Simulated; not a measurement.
# O8H2Na4, PBE: a self-consistent calculation at fixed positions

Program: an electronic-structure code (development build), plane waves with its own PAW datasets. The cell is a known structure type with other elements put in, then strained and with its atoms displaced. It was generated, and needn't be a real material.

## Input

Lengths are in Å, energies in eV and positions fractional. Keys for the starting density, mixing and convergence are left out.

```yaml
crystal:
  lattice:
    - [-0.020625, 4.49073, 4.473795]
    - [4.405067, 0.03406, 4.41911]
    - [4.539039, 4.570018, -0.099912]
  atoms:
    - { symbol: O, position: [0.257281, 0.256591, 0.259974] }
    - { symbol: O, position: [0.294034, 0.74003, 0.724475] }
    - { symbol: O, position: [0.261865, 0.258588, 0.698285] }
    - { symbol: O, position: [0.743832, 0.27848, 0.743963] }
    - { symbol: O, position: [0.699307, 0.278847, 0.257694] }
    - { symbol: O, position: [0.744877, 0.74286, 0.714309] }
    - { symbol: O, position: [0.250627, 0.719486, 0.261135] }
    - { symbol: O, position: [0.736773, 0.75981, 0.284903] }
    - { symbol: H, position: [0.370549, 0.380977, 0.383847] }
    - { symbol: H, position: [0.615531, 0.644597, 0.610698] }
    - { symbol: Na, position: [0.007086, 0.00203, 0.994189] }
    - { symbol: Na, position: [0.512594, 0.006295, 0.997678] }
    - { symbol: Na, position: [0.97907, 0.995559, 0.512006] }
    - { symbol: Na, position: [0.001529, 0.4909, 0.009505] }
kpoints:
  mp_grid: { grid: [4, 4, 4], shift: [0.5, 0.0, 0.5] }
magnetization:
  spin_polarized: false
scf:
  occupations: { method: fermi_dirac }
  lower_state_search: "off"
hamiltonian:
  pseudopotentials: { kind: paw }
  xc: pbe
basis:
  ecutwfc: 420
```

## Result

- Free energy: -10489.8839 eV per cell, -749.2774 eV per atom (its zero depends on the PAW datasets)
- Energy extrapolated to zero smearing: -10489.3439 eV per cell
- Valence electrons: 86
- k-points at the start of the run: 32
- Spin: not polarised

Electrons near each atom are the smooth valence density's integral over a sphere (radii in Å: O 0.95, H 0.66, Na 1.40). The spheres may overlap, only waves up to 11 Å⁻¹ are summed, and the values aren't ionic charges.

| Atom | Electrons |
|---|---|
| O 1 | 5.25 |
| O 2 | 5.25 |
| O 3 | 5.25 |
| O 4 | 5.26 |
| O 5 | 5.25 |
| O 6 | 5.25 |
| O 7 | 5.25 |
| O 8 | 5.25 |
| H 9 | 0.37 |
| H 10 | 0.36 |
| Na 11 | 8.48 |
| Na 12 | 8.44 |
| Na 13 | 8.49 |
| Na 14 | 8.40 |

Long-wave Fourier components of the smooth valence density, as its integral over the cell times exp(-iG·r), in electrons:

| h k l | d, Å | Re | Im |
|---|---|---|---|
| 0 0 1 | 5.314 | 8.32 | 0.17 |
| 1 0 0 | 5.191 | 9.81 | 1.11 |
| 1 1 1 | 5.158 | -7.99 | 0.31 |
| 0 1 0 | 5.106 | 10.9 | -0.51 |
| 1 0 1 | 4.512 | -0.12 | 0.09 |
| 1 1 0 | 4.494 | -0.28 | 1.77 |
| 0 1 1 | 4.479 | 0.06 | -0.61 |
| 1 0 -1 | 3.228 | 2.28 | -0.73 |
| 1 1 2 | 3.219 | -2.50 | 2.44 |
| 0 1 -1 | 3.199 | 1.49 | -3.30 |
| 2 1 1 | 3.169 | -1.74 | -2.35 |
| 1 -1 0 | 3.140 | 1.80 | 1.05 |
| 1 2 1 | 3.120 | -1.29 | 2.07 |
| 1 0 2 | 2.753 | 14.0 | -0.35 |

This state isn't known to be the ground state.
